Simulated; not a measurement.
# Re4Si4, PBE: a self-consistent calculation at fixed positions

Program: an electronic-structure code (development build), plane waves with its own PAW datasets. The cell matches entry 4124670 of the Crystallography Open Database, at 1.014 times its volume per atom.

## Input

Lengths are in Å, energies in eV and positions fractional. Keys for the starting density, mixing and convergence are left out.

```yaml
crystal:
  lattice:
    - [4.79738896, 0.0, 0.0]
    - [0.0, 4.79738896, 0.0]
    - [0.0, 0.0, 4.79738896]
  atoms:
    - { symbol: Re, position: [0.14, 0.14, 0.14], spin: 2, spin_axis: [0.54511, 0.05382, -0.83663] }
    - { symbol: Re, position: [0.36, 0.86, 0.64], spin: 2, spin_axis: [-0.91763, 0.37989, -0.11681] }
    - { symbol: Re, position: [0.64, 0.36, 0.86], spin: 2, spin_axis: [-0.11476, 0.0573, -0.99174] }
    - { symbol: Re, position: [0.86, 0.64, 0.36], spin: 2, spin_axis: [0.69125, -0.5674, -0.44747] }
    - { symbol: Si, position: [0.84, 0.84, 0.84] }
    - { symbol: Si, position: [0.66, 0.16, 0.34] }
    - { symbol: Si, position: [0.34, 0.66, 0.16] }
    - { symbol: Si, position: [0.16, 0.34, 0.66] }
kpoints:
  mp_grid: { grid: [4, 4, 4], shift: [0.5, 0.5, 0.5] }
magnetization:
  noncollinear: true
  spin_orbit: false
scf:
  occupations: { method: fermi_dirac }
hamiltonian:
  pseudopotentials: { kind: paw }
  xc: pbe
basis:
  ecutwfc: 420
```

## Result

- Free energy: -46017.7536 eV per cell, -5752.2192 eV per atom (its zero depends on the PAW datasets)
- Energy extrapolated to zero smearing: -46017.6575 eV per cell
- Valence electrons: 76
- k-points at the start of the run: 64
- Spin: spinor wavefunctions, with every site's spin moment under 0.01 μB

Electrons near each atom are the smooth valence density's integral over a sphere (radii in Å: Re 1.40, Si 1.40). The spheres may overlap, only waves up to 11 Å⁻¹ are summed, and the values aren't ionic charges.

| Atom | Electrons |
|---|---|
| Re 1 | 13.94 |
| Re 2 | 13.94 |
| Re 3 | 13.94 |
| Re 4 | 13.94 |
| Si 5 | 3.97 |
| Si 6 | 3.97 |
| Si 7 | 3.97 |
| Si 8 | 3.97 |

Long-wave Fourier components of the smooth valence density, as its integral over the cell times exp(-iG·r), in electrons:

| h k l | d, Å | Re | Im |
|---|---|---|---|
| 0 1 1 | 3.392 | 0.00 | -15.7 |
| 0 1 -1 | 3.392 | 0.00 | -15.7 |
| 1 0 1 | 3.392 | 0.00 | -15.7 |
| 1 0 -1 | 3.392 | 0.00 | 15.7 |
| 1 1 0 | 3.392 | 0.00 | -15.7 |
| 1 -1 0 | 3.392 | 0.00 | -15.7 |
| 1 1 1 | 2.770 | 8.33 | 11.7 |
| 1 1 -1 | 2.770 | 8.33 | -11.7 |
| 1 -1 1 | 2.770 | 8.33 | -11.7 |
| 1 -1 -1 | 2.770 | 8.33 | 11.7 |
| 0 0 2 | 2.399 | -5.31 | 0.00 |
| 0 2 0 | 2.399 | -5.31 | 0.00 |
| 2 0 0 | 2.399 | -5.31 | 0.00 |
| 0 1 2 | 2.146 | 0.00 | -12.6 |

This state isn't known to be the ground state.
